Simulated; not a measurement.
# Ge2YCd3, r2SCAN: a self-consistent calculation at fixed positions

Program: an electronic-structure code (development build), plane waves with its own PAW datasets. The cell is a known structure type with other elements put in, at an estimated volume. It was generated, and needn't be a real material.

## Input

Lengths are in Å, energies in eV and positions fractional. Keys for the starting density, mixing and convergence are left out.

```yaml
crystal:
  lattice:
    - [6.123345, 0.0, 0.0]
    - [-3.061672, 5.302977, 0.0]
    - [0.0, 0.0, 3.69615]
  atoms:
    - { symbol: Ge, position: [0.3333, 0.6667, 0.0] }
    - { symbol: Ge, position: [0.6666, 0.3333, 0.0] }
    - { symbol: "Y", position: [0.0, 0.0, 0.0] }
    - { symbol: Cd, position: [0.5, 0.0, 0.5] }
    - { symbol: Cd, position: [0.5, 0.5, 0.5] }
    - { symbol: Cd, position: [0.0, 0.5, 0.5] }
kpoints:
  mp_grid: { grid: [4, 4, 5], shift: [0.0, 0.0, 0.5] }
magnetization:
  spin_polarized: false
scf:
  occupations: { method: fermi_dirac }
  lower_state_search: "off"
hamiltonian:
  pseudopotentials: { kind: paw }
  xc: r2scan
basis:
  ecutwfc: 500
```

## Result

- Free energy: -37268.2759 eV per cell, -6211.3793 eV per atom (its zero depends on the PAW datasets)
- Energy extrapolated to zero smearing: -37268.2441 eV per cell
- Valence electrons: 99
- k-points at the start of the run: 21
- Spin: not polarised

Electrons near each atom are the smooth valence density's integral over a sphere (radii in Å: Ge 1.40, Y 1.40, Cd 1.40). The spheres may overlap, only waves up to 11 Å⁻¹ are summed, and the values aren't ionic charges.

| Atom | Electrons |
|---|---|
| Ge 1 | 13.35 |
| Ge 2 | 13.35 |
| Y 3 | 8.72 |
| Cd 4 | 19.08 |
| Cd 5 | 19.08 |
| Cd 6 | 19.08 |

Long-wave Fourier components of the smooth valence density, as its integral over the cell times exp(-iG·r), in electrons:

| h k l | d, Å | Re | Im |
|---|---|---|---|
| 0 1 0 | 5.303 | -21.3 | 0.00 |
| 1 0 0 | 5.303 | -21.3 | 0.00 |
| 1 -1 0 | 5.303 | -21.3 | 0.00 |
| 0 0 1 | 3.696 | -17.7 | 0.00 |
| 1 -2 0 | 3.062 | 11.3 | 0.01 |
| 1 1 0 | 3.062 | 11.3 | 0.01 |
| 2 -1 0 | 3.062 | 11.3 | 0.01 |
| 0 1 1 | 3.032 | 8.89 | 0.00 |
| 0 1 -1 | 3.032 | 8.89 | 0.00 |
| 1 0 1 | 3.032 | 8.89 | 0.00 |
| 1 0 -1 | 3.032 | 8.89 | 0.00 |
| 1 -1 1 | 3.032 | 8.89 | 0.00 |
| 1 -1 -1 | 3.032 | 8.89 | 0.00 |
| 0 2 0 | 2.651 | 32.3 | 0.00 |

This state isn't known to be the ground state.
